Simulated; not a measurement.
# PtF5ClCa, r2SCAN: a self-consistent calculation at fixed positions

Program: an electronic-structure code (development build), plane waves with its own PAW datasets. The cell is a crystal's, with a point defect. It was generated, and needn't be a real material.

## Input

Lengths are in Å, energies in eV and positions fractional. Keys for the starting density, mixing and convergence are left out.

```yaml
crystal:
  lattice:
    - [5.416678, 0.108577, -0.105274]
    - [-2.614308, 4.670679, 0.061993]
    - [-2.775974, 1.530858, 5.117642]
  atoms:
    - { symbol: Pt, position: [0.968891, 0.951607, 0.011228] }
    - { symbol: F, position: [0.269022, 0.036695, 0.80911] }
    - { symbol: F, position: [0.863492, 0.315988, 0.798223] }
    - { symbol: Cl, position: [0.627219, 0.749005, 0.741674] }
    - { symbol: F, position: [0.718451, 0.917051, 0.174788] }
    - { symbol: F, position: [0.076535, 0.650654, 0.234058] }
    - { symbol: F, position: [0.351835, 0.258618, 0.250564] }
    - { symbol: Ca, position: [0.500087, 0.490572, 0.491881] }
kpoints:
  mp_grid: { grid: [4, 4, 4], shift: [0.5, 0.0, 0.5] }
magnetization:
  spin_polarized: false
scf:
  occupations: { method: fermi_dirac, width: 0.0475 }
  lower_state_search: "off"
hamiltonian:
  pseudopotentials: { kind: paw }
  xc: r2scan
total_charge: -2
basis:
  ecutwfc: 500
```

## Result

- Free energy: -19478.0830 eV per cell, -2434.7604 eV per atom (its zero depends on the PAW datasets)
- Energy extrapolated to zero smearing: -19478.0827 eV per cell
- Valence electrons: 72
- k-points at the start of the run: 32
- Spin: not polarised

Electrons near each atom are the smooth valence density's integral over a sphere (radii in Å: Pt 1.40, F 0.96, Cl 1.28, Ca 1.40). The spheres may overlap, only waves up to 11 Å⁻¹ are summed, and the values aren't ionic charges.

| Atom | Electrons |
|---|---|
| Pt 1 | 18.43 |
| F 2 | 6.74 |
| F 3 | 6.82 |
| Cl 4 | 6.98 |
| F 5 | 6.84 |
| F 6 | 7.00 |
| F 7 | 6.80 |
| Ca 8 | 9.13 |

Long-wave Fourier components of the smooth valence density, as its integral over the cell times exp(-iG·r), in electrons:

| h k l | d, Å | Re | Im |
|---|---|---|---|
| 0 0 1 | 5.059 | 14.6 | -2.21 |
| 1 0 0 | 4.516 | 6.56 | 3.11 |
| 0 1 0 | 4.502 | 11.3 | 3.68 |
| 1 -1 -1 | 4.461 | 5.67 | 3.62 |
| 1 0 -1 | 4.103 | 25.7 | 5.47 |
| 0 1 1 | 4.019 | 26.6 | 5.61 |
| 1 -1 0 | 3.882 | 19.7 | -3.20 |
| 1 -1 -2 | 2.984 | 9.84 | 5.40 |
| 0 1 -1 | 2.950 | 15.0 | 1.43 |
| 1 0 1 | 2.926 | 13.6 | 2.77 |
| 1 1 0 | 2.770 | 3.98 | 5.71 |
| 2 -1 -1 | 2.705 | 7.71 | -2.15 |
| 1 -2 -1 | 2.675 | -7.48 | -2.67 |
| 1 0 -2 | 2.600 | -2.30 | 4.00 |

This state isn't known to be the ground state.
